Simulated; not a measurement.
# Ga2Ge2Li2, r2SCAN: a self-consistent calculation at fixed positions

Program: an electronic-structure code (development build), plane waves with its own PAW datasets. The cell is strained, with displaced atoms. It was generated, and needn't be a real material.

## Input

Lengths are in Å, energies in eV and positions fractional. Keys for the starting density, mixing and convergence are left out.

```yaml
crystal:
  lattice:
    - [4.293612, 0.019498, 0.002711]
    - [-2.12992, 3.713773, 0.03105]
    - [0.004404, 0.060793, 7.018387]
  atoms:
    - { symbol: Ga, position: [0.306275, 0.663823, 0.035582] }
    - { symbol: Ga, position: [0.659026, 0.296468, 0.563905] }
    - { symbol: Ge, position: [0.328404, 0.668067, 0.427815] }
    - { symbol: Ge, position: [0.662362, 0.303015, 0.937697] }
    - { symbol: Li, position: [0.034244, 0.02507, 0.234658] }
    - { symbol: Li, position: [0.041262, 0.002863, 0.758448] }
kpoints:
  mp_grid: { grid: [5, 5, 3], shift: [0.5, 0.5, 0.0] }
magnetization:
  spin_polarized: false
scf:
  occupations: { method: fermi_dirac }
  lower_state_search: "off"
hamiltonian:
  pseudopotentials: { kind: paw }
  xc: r2scan
basis:
  ecutwfc: 500
```

## Result

- Free energy: -16598.1138 eV per cell, -2766.3523 eV per atom (its zero depends on the PAW datasets)
- Energy extrapolated to zero smearing: -16598.1021 eV per cell
- Valence electrons: 60
- k-points at the start of the run: 38
- Spin: not polarised

Electrons near each atom are the smooth valence density's integral over a sphere (radii in Å: Ga 1.40, Ge 1.40, Li 1.40). The spheres may overlap, only waves up to 11 Å⁻¹ are summed, and the values aren't ionic charges.

| Atom | Electrons |
|---|---|
| Ga 1 | 12.05 |
| Ga 2 | 12.03 |
| Ge 3 | 12.93 |
| Ge 4 | 13.04 |
| Li 5 | 2.55 |
| Li 6 | 2.58 |

Long-wave Fourier components of the smooth valence density, as the integral over the cell of the density times exp(-iG·r), in electrons:

| h k l | d, Å | Re | Im |
|---|---|---|---|
| 0 0 1 | 7.018 | 1.32 | 1.29 |
| 1 0 0 | 3.734 | -15.9 | -2.29 |
| 0 1 0 | 3.723 | -13.0 | -2.21 |
| 1 -1 0 | 3.705 | -21.5 | 0.36 |
| 0 0 2 | 3.509 | 25.8 | 4.27 |
| 0 1 1 | 3.313 | 12.2 | 0.42 |
| 1 0 1 | 3.310 | -11.1 | -1.28 |
| 1 -1 -1 | 3.287 | -12.5 | 0.06 |
| 1 0 -1 | 3.283 | 13.5 | 1.19 |
| 1 -1 1 | 3.266 | 10.7 | -2.37 |
| 0 1 -1 | 3.265 | -13.2 | -1.56 |
| 0 1 2 | 2.576 | -16.3 | -1.97 |
| 1 0 2 | 2.570 | -12.3 | -3.01 |
| 1 -1 -2 | 2.557 | -15.7 | 3.33 |

This state isn't known to be the ground state.
